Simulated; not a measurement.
# PdLa, PBE +U: a self-consistent calculation at fixed positions

Program: an electronic-structure code (development build), plane waves with its own PAW datasets. The cell is a known structure type with other elements put in, at an estimated volume. It was generated, and needn't be a real material.

## Input

Lengths are in Å, energies in eV and positions fractional. Keys for the starting density, mixing and convergence are left out.

```yaml
crystal:
  lattice:
    - [3.651477, 0.0, 0.0]
    - [0.0, 3.651477, 0.0]
    - [0.0, 0.0, 3.651477]
  atoms:
    - { symbol: Pd, position: [0.0, 0.0, 0.0] }
    - { symbol: La, position: [0.5, 0.5, 0.5] }
kpoints:
  mp_grid: { grid: [5, 5, 5], shift: [0.0, 0.0, 0.0] }
magnetization:
  spin_polarized: false
scf:
  occupations: { method: fermi_dirac }
  lower_state_search: "off"
hamiltonian:
  pseudopotentials: { kind: paw }
  xc: pbe
  hubbard:
    projectors: all-electron-ortho-atomic
    sites: [{ species: Pd, l: d, u_eff: 2.26 }]
basis:
  ecutwfc: 420
```

## Result

- Free energy: -13223.6984 eV per cell, -6611.8492 eV per atom (its zero depends on the PAW datasets)
- Energy extrapolated to zero smearing: -13223.6599 eV per cell
- Valence electrons: 29
- k-points at the start of the run: 10
- Spin: not polarised

Electrons near each atom are the smooth valence density's integral over a sphere (radii in Å: Pd 1.40, La 1.40). The spheres may overlap, only waves up to 11 Å⁻¹ are summed, and the values aren't ionic charges.

| Atom | Electrons |
|---|---|
| Pd 1 | 17.34 |
| La 2 | 8.22 |

Eigenvalues of the Hubbard occupation matrices (for one spin):

- Pd 1 4d: 0.94 0.94 0.94 0.94 0.94

Long-wave Fourier components of the smooth valence density, as the integral over the cell of the density times exp(-iG·r), in electrons:

| h k l | d, Å | Re | Im |
|---|---|---|---|
| 0 0 1 | 3.651 | 8.09 | 0.00 |
| 0 1 0 | 3.651 | 8.09 | 0.00 |
| 1 0 0 | 3.651 | 8.09 | 0.00 |
| 0 1 1 | 2.582 | 13.2 | 0.00 |
| 0 1 -1 | 2.582 | 13.2 | 0.00 |
| 1 0 1 | 2.582 | 13.2 | 0.00 |
| 1 0 -1 | 2.582 | 13.2 | 0.00 |
| 1 1 0 | 2.582 | 13.2 | 0.00 |
| 1 -1 0 | 2.582 | 13.2 | 0.00 |
| 1 1 1 | 2.108 | 6.15 | 0.00 |
| 1 1 -1 | 2.108 | 6.15 | 0.00 |
| 1 -1 1 | 2.108 | 6.15 | 0.00 |
| 1 -1 -1 | 2.108 | 6.15 | 0.00 |
| 0 0 2 | 1.826 | 7.25 | 0.00 |

This state isn't known to be the ground state.
